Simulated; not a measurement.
# Ca2Mo2O8, r2SCAN: a self-consistent calculation at fixed positions

Program: an electronic-structure code (development build), plane waves with its own PAW datasets. The cell matches entry 9009632 of the Crystallography Open Database, at 0.985 times its volume per atom.

## Input

Lengths are in Å, energies in eV and positions fractional. Keys for the starting density, mixing and convergence are left out.

```yaml
crystal:
  lattice:
    - [-2.59769681, 2.59769681, 5.68339449]
    - [2.59769681, -2.59769681, 5.68339449]
    - [2.59769681, 2.59769681, -5.68339449]
  atoms:
    - { symbol: Ca, position: [0.875, 0.625, 0.25] }
    - { symbol: Ca, position: [0.125, 0.375, 0.75] }
    - { symbol: Mo, position: [0.375, 0.125, 0.25] }
    - { symbol: Mo, position: [0.625, 0.875, 0.75] }
    - { symbol: O, position: [0.2158, 0.3579, 0.1559] }
    - { symbol: O, position: [0.8579, 0.202, 0.1421] }
    - { symbol: O, position: [0.702, 0.0599, 0.3441] }
    - { symbol: O, position: [0.5599, 0.7158, 0.3579] }
    - { symbol: O, position: [0.7842, 0.6421, 0.8441] }
    - { symbol: O, position: [0.1421, 0.798, 0.8579] }
    - { symbol: O, position: [0.298, 0.9401, 0.6559] }
    - { symbol: O, position: [0.4401, 0.2842, 0.6421] }
kpoints:
  mp_grid: { grid: [4, 4, 5], shift: [0.5, 0.5, 0.0] }
magnetization:
  spin_polarized: false
scf:
  occupations: { method: fermi_dirac }
  lower_state_search: "off"
hamiltonian:
  pseudopotentials: { kind: paw }
  xc: r2scan
basis:
  ecutwfc: 500
```

## Result

- Free energy: -18139.4233 eV per cell, -1511.6186 eV per atom (its zero depends on the PAW datasets)
- Energy extrapolated to zero smearing: -18139.4233 eV per cell
- Valence electrons: 96
- k-points at the start of the run: 40
- Spin: not polarised

Electrons near each atom are the smooth valence density's integral over a sphere (radii in Å: Ca 1.40, Mo 1.40, O 0.95). The spheres may overlap, only waves up to 11 Å⁻¹ are summed, and the values aren't ionic charges.

| Atom | Electrons |
|---|---|
| Ca 1 | 8.46 |
| Ca 2 | 8.46 |
| Mo 3 | 14.47 |
| Mo 4 | 14.47 |
| O 5 | 5.81 |
| O 6 | 5.81 |
| O 7 | 5.81 |
| O 8 | 5.81 |
| O 9 | 5.81 |
| O 10 | 5.81 |
| O 11 | 5.81 |
| O 12 | 5.81 |

Long-wave Fourier components of the smooth valence density, as its integral over the cell times exp(-iG·r), in electrons:

| h k l | d, Å | Re | Im |
|---|---|---|---|
| 0 1 0 | 4.725 | 8.30 | 0.00 |
| 0 1 -1 | 4.725 | 8.30 | 0.00 |
| 1 0 0 | 4.725 | -8.30 | 0.00 |
| 1 0 -1 | 4.725 | 8.30 | 0.00 |
| 0 2 -1 | 3.085 | 27.3 | 0.00 |
| 1 1 0 | 3.085 | -27.3 | 0.00 |
| 2 0 -1 | 3.085 | -27.3 | 0.00 |
| 1 1 -2 | 3.085 | 27.3 | 0.00 |
| 1 2 -2 | 3.061 | 9.75 | 0.00 |
| 1 2 -1 | 3.061 | -9.75 | 0.00 |
| 2 1 -1 | 3.061 | -9.75 | 0.00 |
| 2 1 -2 | 3.061 | -9.75 | 0.00 |
| 2 2 -2 | 2.842 | -7.14 | 0.00 |
| 1 -1 1 | 2.598 | -1.73 | 0.00 |

This state isn't known to be the ground state.
